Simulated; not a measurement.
# Ti2Rb3CsCl12, a composed functional: a self-consistent calculation at fixed positions

Program: an electronic-structure code (development build), plane waves with its own PAW datasets. The cell is a crystal's, with a point defect. It was generated, and needn't be a real material.

## Input

Lengths are in Å, energies in eV and positions fractional. Keys for the starting density, mixing and convergence are left out.

```yaml
crystal:
  lattice:
    - [-5.033716, 0.097892, 5.048021]
    - [4.88959, -0.022325, 4.903895]
    - [-0.120217, 9.883393, 0.075567]
  atoms:
    - { symbol: Ti, position: [0.995567, 0.996659, 0.000208] }
    - { symbol: Ti, position: [0.506763, 0.500048, 0.497307] }
    - { symbol: Rb, position: [0.995548, 0.496853, 0.245755] }
    - { symbol: Cs, position: [0.498426, 0.000933, 0.750966] }
    - { symbol: Rb, position: [0.994574, 0.498645, 0.751307] }
    - { symbol: Rb, position: [0.500375, 0.000407, 0.251833] }
    - { symbol: Cl, position: [0.253909, 0.734666, 0.50188] }
    - { symbol: Cl, position: [0.763425, 0.234089, 0.008164] }
    - { symbol: Cl, position: [0.992635, 0.998439, 0.237988] }
    - { symbol: Cl, position: [0.483154, 0.502407, 0.734261] }
    - { symbol: Cl, position: [0.228844, 0.766142, 0.990938] }
    - { symbol: Cl, position: [0.739086, 0.258108, 0.496339] }
    - { symbol: Cl, position: [0.99774, 0.993917, 0.768199] }
    - { symbol: Cl, position: [0.498535, 0.494094, 0.26461] }
    - { symbol: Cl, position: [0.227236, 0.225256, 0.000133] }
    - { symbol: Cl, position: [0.725073, 0.738145, 0.501327] }
    - { symbol: Cl, position: [0.263481, 0.266892, 0.493992] }
    - { symbol: Cl, position: [0.768369, 0.755099, 0.995562] }
kpoints:
  mp_grid: { grid: [3, 3, 2], shift: [0.5, 0.5, 0.0] }
magnetization:
  spin_polarized: false
scf:
  occupations: { method: fermi_dirac, width: 0.1031 }
  lower_state_search: "off"
hamiltonian:
  pseudopotentials: { kind: paw }
  xc: { exchange: r2scan, correlation: pbesol }
basis:
  ecutwfc: 500
```

## Result

- Free energy: -33643.0133 eV per cell, -1869.0563 eV per atom (its zero depends on the PAW datasets)
- Energy extrapolated to zero smearing: -33643.0133 eV per cell
- Valence electrons: 144
- k-points at the start of the run: 10
- Spin: not polarised

Electrons near each atom are the smooth valence density's integral over a sphere (radii in Å: Ti 1.40, Rb 1.40, Cs 1.40, Cl 1.28). The spheres may overlap, only waves up to 11 Å⁻¹ are summed, and the values aren't ionic charges.

| Atom | Electrons |
|---|---|
| Ti 1 | 11.13 |
| Ti 2 | 11.01 |
| Rb 3 | 7.46 |
| Cs 4 | 6.71 |
| Rb 5 | 7.46 |
| Rb 6 | 7.46 |
| Cl 7 | 6.26 |
| Cl 8 | 6.29 |
| Cl 9 | 6.28 |
| Cl 10 | 6.28 |
| Cl 11 | 6.30 |
| Cl 12 | 6.27 |
| Cl 13 | 6.30 |
| Cl 14 | 6.28 |
| Cl 15 | 6.30 |
| Cl 16 | 6.29 |
| Cl 17 | 6.27 |
| Cl 18 | 6.29 |

Long-wave Fourier components of the smooth valence density, as its integral over the cell times exp(-iG·r), in electrons:

| h k l | d, Å | Re | Im |
|---|---|---|---|
| 0 0 1 | 9.880 | 0.21 | -0.49 |
| 1 0 0 | 7.127 | 1.30 | 0.74 |
| 0 1 0 | 6.925 | 0.00 | 0.18 |
| 1 0 1 | 5.858 | 28.6 | 0.89 |
| 1 0 -1 | 5.705 | 25.9 | -0.57 |
| 0 1 -1 | 5.688 | 27.8 | 0.73 |
| 0 1 1 | 5.654 | 24.1 | -0.09 |
| 1 1 0 | 4.974 | 16.3 | 0.56 |
| 1 -1 0 | 4.959 | 16.0 | -0.29 |
| 0 0 2 | 4.940 | 16.1 | 1.43 |
| 1 -1 1 | 4.475 | -0.12 | -0.33 |
| 1 1 1 | 4.469 | -0.32 | 0.58 |
| 1 1 -1 | 4.417 | 0.05 | -0.54 |
| 1 -1 -1 | 4.390 | 0.21 | -1.48 |

This state isn't known to be the ground state.
